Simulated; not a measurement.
# Cr8Ti4H, PBEsol: a self-consistent calculation at fixed positions

Program: an electronic-structure code (development build), plane waves with its own PAW datasets. The cell is a crystal's, with a point defect. It was generated, and needn't be a real material.

## Input

Lengths are in Å, energies in eV and positions fractional. Keys for the starting density, mixing and convergence are left out.

```yaml
crystal:
  lattice:
    - [5.06042, -0.061007, 0.008066]
    - [-2.583043, 4.407684, -0.020859]
    - [0.013092, -0.031534, 8.049657]
  atoms:
    - { symbol: Cr, position: [0.816934, 0.661431, 0.254734] }
    - { symbol: Cr, position: [0.181032, 0.838367, 0.747005] }
    - { symbol: Cr, position: [0.33144, 0.158977, 0.248507] }
    - { symbol: Cr, position: [0.167275, 0.328222, 0.748695] }
    - { symbol: Cr, position: [0.835603, 0.163634, 0.250965] }
    - { symbol: Cr, position: [0.648247, 0.840629, 0.756805] }
    - { symbol: Cr, position: [0.001172, 0.008185, 0.007712] }
    - { symbol: Cr, position: [0.996381, 0.993983, 0.501811] }
    - { symbol: Ti, position: [0.339491, 0.673229, 0.067029] }
    - { symbol: Ti, position: [0.677119, 0.347542, 0.560569] }
    - { symbol: Ti, position: [0.342901, 0.677165, 0.429929] }
    - { symbol: Ti, position: [0.665947, 0.338737, 0.924404] }
    - { symbol: H, position: [0.978748, 0.331186, 0.087435] }
kpoints:
  mp_grid: { grid: [4, 4, 3], shift: [0.0, 0.0, 0.0] }
magnetization:
  spin_polarized: false
scf:
  occupations: { method: cold, width: 0.0193 }
  lower_state_search: "off"
hamiltonian:
  pseudopotentials: { kind: paw }
  xc: pbesol
basis:
  ecutwfc: 420
```

## Result

- Free energy: -36704.2839 eV per cell, -2823.4065 eV per atom (its zero depends on the PAW datasets)
- Energy extrapolated to zero smearing: -36704.2836 eV per cell
- Valence electrons: 161
- k-points at the start of the run: 26
- Spin: not polarised

Electrons near each atom are the smooth valence density's integral over a sphere (radii in Å: Cr 1.40, Ti 1.40, H 0.66). The spheres may overlap, only waves up to 11 Å⁻¹ are summed, and the values aren't ionic charges.

| Atom | Electrons |
|---|---|
| Cr 1 | 13.68 |
| Cr 2 | 13.65 |
| Cr 3 | 13.69 |
| Cr 4 | 13.65 |
| Cr 5 | 13.95 |
| Cr 6 | 13.67 |
| Cr 7 | 13.77 |
| Cr 8 | 13.69 |
| Ti 9 | 10.91 |
| Ti 10 | 10.78 |
| Ti 11 | 10.79 |
| Ti 12 | 10.81 |
| H 13 | 0.81 |

Long-wave Fourier components of the smooth valence density, as its integral over the cell times exp(-iG·r), in electrons:

| h k l | d, Å | Re | Im |
|---|---|---|---|
| 0 0 1 | 8.049 | 0.29 | -1.05 |
| 1 -1 0 | 4.427 | 14.5 | 2.01 |
| 0 1 0 | 4.376 | 16.7 | -0.19 |
| 1 0 0 | 4.335 | 13.4 | 0.19 |
| 0 0 2 | 4.025 | -20.7 | 0.25 |
| 1 -1 1 | 3.890 | -6.35 | -0.19 |
| 1 -1 -1 | 3.868 | 6.30 | 4.46 |
| 0 1 -1 | 3.857 | 6.30 | -1.31 |
| 0 1 1 | 3.832 | -5.49 | -1.70 |
| 1 0 -1 | 3.819 | -8.19 | 0.72 |
| 1 0 1 | 3.815 | 7.72 | -2.26 |
| 1 -1 2 | 2.988 | 1.46 | -1.44 |
| 0 1 -2 | 2.974 | -0.63 | 1.67 |
| 1 -1 -2 | 2.968 | 0.46 | -0.12 |

This state isn't known to be the ground state.
